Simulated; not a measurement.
# Fe6Ga6Hf, r2SCAN: a self-consistent calculation at fixed positions

Program: an electronic-structure code (development build), plane waves with its own PAW datasets. The cell is a known structure type with other elements put in, at an estimated volume. It was generated, and needn't be a real material.

## Input

Lengths are in Å, energies in eV and positions fractional. Keys for the starting density, mixing and convergence are left out.

```yaml
crystal:
  lattice:
    - [0.0, 0.0, 5.053741]
    - [4.253153, -4.344966, 2.52687]
    - [4.253153, 4.344966, -2.52687]
  atoms:
    - { symbol: Fe, position: [0.5, 0.757, 0.757] }
    - { symbol: Fe, position: [0.5, 0.243, 0.243] }
    - { symbol: Ga, position: [0.335, 0.165, 0.835] }
    - { symbol: Ga, position: [0.665, 0.835, 0.165] }
    - { symbol: Ga, position: [0.0, 0.336, 0.336] }
    - { symbol: Ga, position: [0.0, 0.664, 0.664] }
    - { symbol: Hf, position: [0.0, 0.0, 0.0] }
    - { symbol: Ga, position: [0.345, 0.655, 0.345] }
    - { symbol: Ga, position: [0.655, 0.345, 0.655] }
    - { symbol: Fe, position: [0.5, 0.0, 0.5] }
    - { symbol: Fe, position: [0.0, 0.0, 0.5] }
    - { symbol: Fe, position: [0.5, 0.5, 0.0] }
    - { symbol: Fe, position: [0.0, 0.5, 0.0] }
kpoints:
  mp_grid: { grid: [4, 3, 3], shift: [0.0, 0.0, 0.0] }
magnetization:
  spin_polarized: false
scf:
  occupations: { method: fermi_dirac }
  lower_state_search: "off"
hamiltonian:
  pseudopotentials: { kind: paw }
  xc: r2scan
basis:
  ecutwfc: 500
```

## Result

- Free energy: -65387.4842 eV per cell, -5029.8065 eV per atom (its zero depends on the PAW datasets)
- Energy extrapolated to zero smearing: -65387.0708 eV per cell
- Valence electrons: 200
- k-points at the start of the run: 14
- Spin: not polarised

Electrons near each atom are the smooth valence density's integral over a sphere (radii in Å: Fe 1.40, Ga 1.40, Hf 1.40). The spheres may overlap, only waves up to 11 Å⁻¹ are summed, and the values aren't ionic charges.

| Atom | Electrons |
|---|---|
| Fe 1 | 15.96 |
| Fe 2 | 15.96 |
| Ga 3 | 12.31 |
| Ga 4 | 12.31 |
| Ga 5 | 12.16 |
| Ga 6 | 12.16 |
| Hf 7 | 23.72 |
| Ga 8 | 12.23 |
| Ga 9 | 12.23 |
| Fe 10 | 15.92 |
| Fe 11 | 15.92 |
| Fe 12 | 15.92 |
| Fe 13 | 15.92 |

Long-wave Fourier components of the smooth valence density, as its integral over the cell times exp(-iG·r), in electrons:

| h k l | d, Å | Re | Im |
|---|---|---|---|
| 0 1 0 | 6.079 | 11.2 | 0.00 |
| 0 0 1 | 6.079 | 11.2 | 0.00 |
| 1 0 0 | 4.369 | -7.61 | 0.00 |
| 1 1 -1 | 4.369 | -7.61 | 0.00 |
| 0 1 -1 | 4.345 | -2.84 | 0.00 |
| 1 0 -1 | 4.345 | 8.73 | 0.00 |
| 1 1 0 | 4.345 | 8.73 | 0.00 |
| 0 1 1 | 4.253 | -27.2 | 0.00 |
| 1 0 1 | 3.072 | 9.15 | 0.00 |
| 1 2 -1 | 3.072 | 9.15 | 0.00 |
| 1 -1 0 | 3.072 | 9.15 | 0.00 |
| 1 1 -2 | 3.072 | 9.15 | 0.00 |
| 1 1 1 | 3.047 | 12.2 | 0.00 |
| 1 2 0 | 3.047 | 12.2 | 0.00 |

This state isn't known to be the ground state.
